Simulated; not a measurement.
# Zn2P2Ca, PBE with spin-orbit coupling: a self-consistent calculation at fixed positions

Program: an electronic-structure code (development build), plane waves with its own PAW datasets. The cell is strained, with displaced atoms. It was generated, and needn't be a real material.

## Input

Lengths are in Å, energies in eV and positions fractional. Keys for the starting density, mixing and convergence are left out.

```yaml
crystal:
  lattice:
    - [2.107934, 3.660307, -0.026652]
    - [-1.995958, 3.595658, -0.006878]
    - [-0.033476, -0.032773, 6.895266]
  atoms:
    - { symbol: Zn, position: [0.373483, 0.294786, 0.587662] }
    - { symbol: Zn, position: [0.643897, 0.673229, 0.346514] }
    - { symbol: P, position: [0.386153, 0.30375, 0.272053] }
    - { symbol: P, position: [0.661487, 0.687982, 0.738941] }
    - { symbol: Ca, position: [0.966962, 0.069482, 0.991875] }
kpoints:
  mp_grid: { grid: [5, 5, 3], shift: [0.0, 0.5, 0.0] }
magnetization:
  noncollinear: true
  spin_orbit: true
scf:
  occupations: { method: fermi_dirac, width: 0.0859 }
hamiltonian:
  pseudopotentials: { kind: paw_fr }
  xc: pbe
basis:
  ecutwfc: 420
```

## Result

- Free energy: -9969.2460 eV per cell, -1993.8492 eV per atom (its zero depends on the PAW datasets)
- Energy extrapolated to zero smearing: -9969.2457 eV per cell
- Valence electrons: 44
- k-points at the start of the run: 38
- Spin: spinor wavefunctions, with every site's spin moment under 0.01 μB

Electrons near each atom are the smooth valence density's integral over a sphere (radii in Å: Zn 1.40, P 1.39, Ca 1.40). The spheres may overlap, only waves up to 11 Å⁻¹ are summed, and the values aren't ionic charges.

| Atom | Electrons |
|---|---|
| Zn 1 | 11.42 |
| Zn 2 | 11.36 |
| P 3 | 4.77 |
| P 4 | 4.51 |
| Ca 5 | 8.43 |

Long-wave Fourier components of the smooth valence density, as its integral over the cell times exp(-iG·r), in electrons:

| h k l | d, Å | Re | Im |
|---|---|---|---|
| 0 0 1 | 6.895 | -7.94 | -2.73 |
| 1 1 0 | 3.627 | -4.51 | -1.52 |
| 1 0 0 | 3.619 | -9.16 | 2.52 |
| 0 1 0 | 3.524 | -2.78 | -3.42 |
| 0 0 2 | 3.447 | 2.43 | 1.36 |
| 1 1 -1 | 3.222 | 18.4 | -4.01 |
| 1 0 -1 | 3.222 | 8.68 | 0.69 |
| 1 1 1 | 3.198 | 4.79 | -2.90 |
| 1 0 1 | 3.188 | 20.0 | 4.71 |
| 0 1 1 | 3.143 | 16.6 | 2.59 |
| 0 1 -1 | 3.133 | 2.69 | -1.80 |
| 1 0 -2 | 2.513 | 15.4 | -4.42 |
| 1 1 -2 | 2.510 | -7.00 | 3.36 |
| 1 1 2 | 2.487 | 16.9 | 5.03 |

This state isn't known to be the ground state.
